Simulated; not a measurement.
# Se2CrKS, B3LYP: a self-consistent calculation at fixed positions

Program: an electronic-structure code (development build), plane waves with its own PAW datasets. The cell is a crystal's, with a point defect. It was generated, and needn't be a real material.

## Input

Lengths are in Å, energies in eV and positions fractional. Keys for the starting density, mixing and convergence are left out.

```yaml
crystal:
  lattice:
    - [-0.012898, 4.108464, -0.004892]
    - [3.561722, -2.065403, 0.021748]
    - [-1.233176, 2.067464, -8.056701]
  atoms:
    - { symbol: Se, position: [0.798997, 0.741283, 0.17835] }
    - { symbol: Se, position: [0.201624, 0.279681, 0.814772] }
    - { symbol: Cr, position: [0.46116, 0.997718, 0.00759], spin: 3.0 }
    - { symbol: K, position: [0.045536, 0.514196, 0.497621] }
    - { symbol: S, position: [0.914463, 0.589171, 0.93779] }
kpoints:
  mp_grid: { grid: [5, 5, 3], shift: [0, 0, 0] }
magnetization:
  spin_polarized: true
scf:
  occupations: { method: fermi_dirac }
hamiltonian:
  pseudopotentials: { kind: paw }
  xc: b3lyp
basis:
  ecutwfc: 420
```

## Result

- Free energy: -16790.3685 eV per cell, -3358.0737 eV per atom (its zero depends on the PAW datasets)
- Energy extrapolated to zero smearing: -16790.3676 eV per cell
- Valence electrons: 61
- k-points at the start of the run: 38
- Spin: collinear
- Total spin moment of the cell: about 3.0 μB

Electrons near each atom are the smooth valence density's integral over a sphere (radii in Å: Se 1.40, Cr 1.40, K 1.40, S 1.32). The spheres may overlap, only waves up to 11 Å⁻¹ are summed, and the values aren't ionic charges. The spin moments are the program's own, from other spheres that don't overlap.

| Atom | Electrons | Spin moment, μB |
|---|---|---|
| Se 1 | 15.52 | -0.05 |
| Se 2 | 15.38 | -0.06 |
| Cr 3 | 13.53 | 3.00 |
| K 4 | 7.82 | -0.02 |
| S 5 | 6.32 | -0.15 |

Long-wave Fourier components of the smooth valence density, as its integral over the cell times exp(-iG·r), in electrons:

| h k l | d, Å | Re | Im |
|---|---|---|---|
| 0 0 1 | 8.047 | 22.5 | 1.58 |
| 0 0 2 | 4.024 | 2.88 | 1.06 |
| 1 -1 1 | 3.532 | -4.78 | -6.13 |
| 0 1 0 | 3.512 | -0.99 | 2.56 |
| 1 0 0 | 3.512 | 5.47 | -2.53 |
| 0 1 -1 | 3.420 | -8.45 | 4.61 |
| 1 -1 0 | 3.414 | 4.65 | -2.70 |
| 1 0 1 | 3.401 | 9.83 | 2.46 |
| 1 -1 2 | 3.081 | -33.9 | -5.26 |
| 1 0 -1 | 3.063 | -27.9 | -0.48 |
| 0 1 1 | 3.049 | 30.8 | -1.06 |
| 0 1 -2 | 2.877 | -10.3 | 5.50 |
| 1 -1 -1 | 2.859 | 10.0 | -4.61 |
| 1 0 2 | 2.854 | 7.18 | 0.10 |

This state isn't known to be the ground state. A hybrid can settle in a wrong state on a partly filled d or f shell, so these values are doubtful.
